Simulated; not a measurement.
# Os4Se8, r2SCAN: a self-consistent calculation at fixed positions

Program: an electronic-structure code (development build), plane waves with its own PAW datasets. The cell is a slab in vacuum. It was generated, and needn't be a real material.

## Input

Lengths are in Å, energies in eV and positions fractional. Keys for the starting density, mixing and convergence are left out.

```yaml
crystal:
  lattice:
    - [5.956809, 0.0, 0.0]
    - [-0.247921, 6.192872, 0.0]
    - [0.0, 0.0, 14.965278]
  atoms:
    - { symbol: Os, position: [0.993045, 0.003935, 0.105111] }
    - { symbol: Os, position: [0.004012, 0.513555, 0.31095] }
    - { symbol: Os, position: [0.50554, 0.030552, 0.308092] }
    - { symbol: Os, position: [0.493038, 0.487029, 0.095888] }
    - { symbol: Se, position: [0.392658, 0.411332, 0.254305] }
    - { symbol: Se, position: [0.605857, 0.906301, 0.149037] }
    - { symbol: Se, position: [0.125945, 0.62994, 0.048847] }
    - { symbol: Se, position: [0.858045, 0.13259, 0.348151] }
    - { symbol: Se, position: [0.613483, 0.635384, 0.343415] }
    - { symbol: Se, position: [0.390708, 0.147961, 0.059419] }
    - { symbol: Se, position: [0.871831, 0.402278, 0.145986] }
    - { symbol: Se, position: [0.102494, 0.885371, 0.265174] }
kpoints:
  mp_grid: { grid: [3, 3, 1], shift: [0.5, 0.5, 0.0] }
magnetization:
  spin_polarized: false
scf:
  occupations: { method: fermi_dirac }
  lower_state_search: "off"
hamiltonian:
  pseudopotentials: { kind: paw }
  xc: r2scan
basis:
  ecutwfc: 500
```

## Result

- Free energy: -89410.0471 eV per cell, -7450.8373 eV per atom (its zero depends on the PAW datasets)
- Energy extrapolated to zero smearing: -89409.9953 eV per cell
- Valence electrons: 192
- k-points at the start of the run: 5
- Spin: not polarised

Electrons near each atom are the smooth valence density's integral over a sphere (radii in Å: Os 1.40, Se 1.40). The spheres may overlap, only waves up to 11 Å⁻¹ are summed, and the values aren't ionic charges.

| Atom | Electrons |
|---|---|
| Os 1 | 14.72 |
| Os 2 | 14.78 |
| Os 3 | 14.90 |
| Os 4 | 15.03 |
| Se 5 | 15.26 |
| Se 6 | 15.16 |
| Se 7 | 15.05 |
| Se 8 | 15.33 |
| Se 9 | 15.16 |
| Se 10 | 15.35 |
| Se 11 | 15.10 |
| Se 12 | 15.17 |

Long-wave Fourier components of the smooth valence density, as the integral over the cell of the density times exp(-iG·r), in electrons:

| h k l | d, Å | Re | Im |
|---|---|---|---|
| 0 0 1 | 14.965 | 42.5 | -140 |
| 0 0 2 | 7.483 | -37.8 | -23.7 |
| 0 1 0 | 6.193 | -2.36 | -2.22 |
| 1 0 0 | 5.952 | -3.86 | 3.01 |
| 0 1 1 | 5.722 | -3.79 | -1.85 |
| 0 1 -1 | 5.722 | -1.36 | -2.57 |
| 1 0 1 | 5.531 | 6.37 | -14.0 |
| 1 0 -1 | 5.531 | -10.3 | -20.1 |
| 0 0 3 | 4.988 | 35.0 | -25.5 |
| 0 1 2 | 4.771 | -5.42 | -1.24 |
| 0 1 -2 | 4.771 | 1.89 | -2.23 |
| 1 0 2 | 4.658 | -9.38 | -7.13 |
| 1 0 -2 | 4.658 | 10.9 | -12.4 |
| 1 -1 0 | 4.380 | -2.68 | -2.26 |

This state isn't known to be the ground state.
